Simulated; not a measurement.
# F6ZnTi, a composed functional: a self-consistent calculation at fixed positions

Program: an electronic-structure code (development build), plane waves with its own PAW datasets. The cell is a slab in vacuum. It was generated, and needn't be a real material.

## Input

Lengths are in Å, energies in eV and positions fractional. Keys for the starting density, mixing and convergence are left out.

```yaml
crystal:
  lattice:
    - [5.52068, 0.0, 0.0]
    - [2.608621, -4.567496, 0.0]
    - [0.0, 0.0, 20.44242565]
  atoms:
    - { symbol: F, position: [0.128329, 0.846176, 0.44294729] }
    - { symbol: F, position: [0.912481, 0.888161, 0.58419807] }
    - { symbol: F, position: [0.994314, 0.38995, 0.53781757] }
    - { symbol: F, position: [0.647984, 0.8726, 0.49896094] }
    - { symbol: F, position: [0.475238, 0.532122, 0.56934778] }
    - { symbol: F, position: [0.734796, 0.395903, 0.41580193] }
    - { symbol: Zn, position: [0.753136, 0.688694, 0.56814504] }
    - { symbol: Ti, position: [0.387752, 0.310842, 0.4689701] }
kpoints:
  mp_grid: { grid: [4, 4, 1], shift: [0.5, 0.5, 0.0] }
magnetization:
  spin_polarized: false
scf:
  occupations: { method: fermi_dirac }
  lower_state_search: "off"
hamiltonian:
  pseudopotentials: { kind: paw }
  xc: { exchange: b88, correlation: none }
efield:
  axis: 3
  dipole_correction: true
basis:
  ecutwfc: 420
```

## Result

- Free energy: -10572.5207 eV per cell, -1321.5651 eV per atom (its zero depends on the PAW datasets)
- Energy extrapolated to zero smearing: -10572.4359 eV per cell
- Valence electrons: 66
- k-points at the start of the run: 8
- Spin: not polarised

Electrons near each atom are the smooth valence density's integral over a sphere (radii in Å: F 0.96, Zn 1.40, Ti 1.40). The spheres may overlap, only waves up to 11 Å⁻¹ are summed, and the values aren't ionic charges.

| Atom | Electrons |
|---|---|
| F 1 | 6.50 |
| F 2 | 6.70 |
| F 3 | 6.81 |
| F 4 | 6.78 |
| F 5 | 6.57 |
| F 6 | 6.49 |
| Zn 7 | 14.06 |
| Ti 8 | 9.98 |

Long-wave Fourier components of the smooth valence density, as its integral over the cell times exp(-iG·r), in electrons:

| h k l | d, Å | Re | Im |
|---|---|---|---|
| 0 0 1 | 20.442 | -60.9 | 4.74 |
| 0 0 2 | 10.221 | 47.1 | -8.24 |
| 0 0 3 | 6.814 | -28.1 | 9.63 |
| 0 0 4 | 5.111 | 8.45 | -8.64 |
| 1 0 0 | 4.794 | -0.97 | 13.6 |
| 1 0 1 | 4.667 | -3.42 | -10.0 |
| 1 0 -1 | 4.667 | 6.18 | -13.6 |
| 1 1 0 | 4.655 | -3.60 | 3.67 |
| 0 1 0 | 4.567 | -10.2 | 8.28 |
| 1 1 1 | 4.539 | 3.50 | -8.72 |
| 1 1 -1 | 4.539 | 5.47 | 1.42 |
| 0 1 1 | 4.458 | 2.31 | -8.12 |
| 0 1 -1 | 4.458 | 16.2 | -6.29 |
| 1 0 2 | 4.340 | 6.46 | 3.81 |

This state isn't known to be the ground state.
